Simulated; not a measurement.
# O8Fe4Mn2, PBE +U: a self-consistent calculation at fixed positions

Program: an electronic-structure code (development build), plane waves with its own PAW datasets. The cell is strained, with displaced atoms. It was generated, and needn't be a real material.

## Input

Lengths are in Å, energies in eV and positions fractional. Keys for the starting density, mixing and convergence are left out.

```yaml
crystal:
  lattice:
    - [-0.070677, 4.127546, 4.13575]
    - [4.095641, 0.007093, 4.05798]
    - [4.111365, 4.065499, -0.008631]
  atoms:
    - { symbol: O, position: [0.259062, 0.269003, 0.264787] }
    - { symbol: O, position: [0.298056, 0.740449, 0.732725] }
    - { symbol: O, position: [0.274893, 0.255605, 0.709047] }
    - { symbol: O, position: [0.739139, 0.284256, 0.737403] }
    - { symbol: O, position: [0.717654, 0.263484, 0.259256] }
    - { symbol: O, position: [0.73632, 0.727083, 0.743277] }
    - { symbol: O, position: [0.264646, 0.710862, 0.260451] }
    - { symbol: O, position: [0.738053, 0.735894, 0.292314] }
    - { symbol: Fe, position: [0.501569, 0.499382, 0.496332] }
    - { symbol: Fe, position: [0.99977, 0.500638, 0.510247] }
    - { symbol: Fe, position: [0.501208, 0.500401, 0.997701] }
    - { symbol: Fe, position: [0.505936, 0.996543, 0.490788] }
    - { symbol: Mn, position: [0.113749, 0.12629, 0.133119] }
    - { symbol: Mn, position: [0.881329, 0.876902, 0.872885] }
kpoints:
  mp_grid: { grid: [4, 4, 4], shift: [0.5, 0.5, 0.0] }
magnetization:
  spin_polarized: true
scf:
  occupations: { method: cold, width: 0.0459 }
hamiltonian:
  pseudopotentials: { kind: paw }
  xc: pbe
  hubbard:
    projectors: atomic
    sites:
      - { species: Fe, l: d, u_eff: 2.44 }
      - { species: Mn, l: d, u_eff: 6.56 }
basis:
  ecutwfc: 420
```

## Result

- Free energy: -30246.5232 eV per cell, -2160.4659 eV per atom (its zero depends on the PAW datasets)
- Energy extrapolated to zero smearing: -30246.5232 eV per cell
- Valence electrons: 142
- k-points at the start of the run: 32
- Spin: collinear
- Total spin moment of the cell: about 14.0 μB

Electrons near each atom are the smooth valence density's integral over a sphere (radii in Å: O 0.95, Fe 1.40, Mn 1.40). The spheres may overlap, only waves up to 11 Å⁻¹ are summed, and the values aren't ionic charges. The spin moments are the program's own, from other spheres that don't overlap.

| Atom | Electrons | Spin moment, μB |
|---|---|---|
| O 1 | 5.75 | -0.05 |
| O 2 | 5.77 | -0.04 |
| O 3 | 5.75 | -0.04 |
| O 4 | 5.77 | -0.05 |
| O 5 | 5.78 | -0.04 |
| O 6 | 5.77 | -0.04 |
| O 7 | 5.76 | -0.05 |
| O 8 | 5.77 | -0.04 |
| Fe 9 | 16.64 | 1.06 |
| Fe 10 | 16.60 | 1.04 |
| Fe 11 | 16.72 | 1.02 |
| Fe 12 | 16.71 | 1.03 |
| Mn 13 | 14.69 | 3.87 |
| Mn 14 | 14.61 | 3.89 |

Long-wave Fourier components of the smooth valence density, as the integral over the cell of the density times exp(-iG·r), in electrons:

| h k l | d, Å | Re | Im |
|---|---|---|---|
| 1 0 0 | 4.828 | -14.2 | 1.24 |
| 0 0 1 | 4.731 | -15.3 | -0.35 |
| 1 1 1 | 4.719 | 15.7 | -0.32 |
| 0 1 0 | 4.708 | -14.8 | 0.07 |
| 0 1 1 | 4.138 | -0.70 | -1.26 |
| 1 1 0 | 4.100 | 1.42 | -0.69 |
| 1 0 1 | 4.092 | 0.46 | 0.62 |
| 1 0 -1 | 2.943 | 21.4 | -0.12 |
| 1 -1 0 | 2.929 | 21.1 | 0.87 |
| 2 1 1 | 2.921 | -21.3 | -0.76 |
| 1 1 2 | 2.891 | -21.0 | 1.22 |
| 1 2 1 | 2.883 | -21.1 | 2.87 |
| 0 1 -1 | 2.873 | 20.9 | 0.89 |
| 1 -1 -1 | 2.518 | 29.9 | 0.21 |

This state isn't known to be the ground state.
